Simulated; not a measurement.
# KCd3P3, r2SCAN: a self-consistent calculation at fixed positions

Program: an electronic-structure code (development build), plane waves with its own PAW datasets. The cell is a crystal's, with a point defect. It was generated, and needn't be a real material.

## Input

Lengths are in Å, energies in eV and positions fractional. Keys for the starting density, mixing and convergence are left out.

```yaml
crystal:
  lattice:
    - [4.304703, 0.032078, -0.089153]
    - [-2.124571, 3.748569, 0.051312]
    - [-2.384613, 1.259902, 12.276044]
  atoms:
    - { symbol: K, position: [0.501317, 0.49329, 0.500047] }
    - { symbol: Cd, position: [0.008373, 0.857354, 0.279888] }
    - { symbol: Cd, position: [0.903661, 0.078241, 0.720836] }
    - { symbol: Cd, position: [0.702839, 0.317748, 0.106413] }
    - { symbol: P, position: [0.237782, 0.749599, 0.689671] }
    - { symbol: P, position: [0.763657, 0.277983, 0.314768] }
    - { symbol: P, position: [0.015649, 0.013122, 0.029629] }
kpoints:
  mp_grid: { grid: [5, 5, 2], shift: [0.5, 0.5, 0.0] }
magnetization:
  spin_polarized: false
scf:
  occupations: { method: fermi_dirac }
  lower_state_search: "off"
hamiltonian:
  pseudopotentials: { kind: paw }
  xc: r2scan
basis:
  ecutwfc: 500
```

## Result

- Free energy: -28623.7353 eV per cell, -4089.1050 eV per atom (its zero depends on the PAW datasets)
- Energy extrapolated to zero smearing: -28623.6426 eV per cell
- Valence electrons: 84
- k-points at the start of the run: 26
- Spin: not polarised

Electrons near each atom are the smooth valence density's integral over a sphere (radii in Å: K 1.40, Cd 1.40, P 1.39). The spheres may overlap, only waves up to 11 Å⁻¹ are summed, and the values aren't ionic charges.

| Atom | Electrons |
|---|---|
| K 1 | 7.85 |
| Cd 2 | 18.94 |
| Cd 3 | 18.77 |
| Cd 4 | 18.77 |
| P 5 | 4.41 |
| P 6 | 4.72 |
| P 7 | 4.14 |

Long-wave Fourier components of the smooth valence density, as its integral over the cell times exp(-iG·r), in electrons:

| h k l | d, Å | Re | Im |
|---|---|---|---|
| 0 0 1 | 12.222 | 0.57 | -12.8 |
| 0 0 2 | 6.111 | -23.6 | -18.5 |
| 0 0 3 | 4.074 | 11.7 | -16.2 |
| 0 1 0 | 3.743 | 12.7 | -9.56 |
| 1 0 0 | 3.727 | 20.2 | 22.1 |
| 1 0 -1 | 3.707 | -4.91 | 9.98 |
| 1 -1 -1 | 3.706 | 18.3 | -12.2 |
| 0 1 1 | 3.690 | 4.65 | -3.97 |
| 1 -1 0 | 3.612 | 7.46 | -9.52 |
| 1 -1 -2 | 3.485 | -5.23 | -13.9 |
| 0 1 -1 | 3.477 | -6.09 | -18.7 |
| 1 0 1 | 3.438 | 3.41 | 8.88 |
| 1 0 -2 | 3.392 | -42.7 | -8.22 |
| 0 1 2 | 3.354 | -41.0 | -4.20 |

This state isn't known to be the ground state.
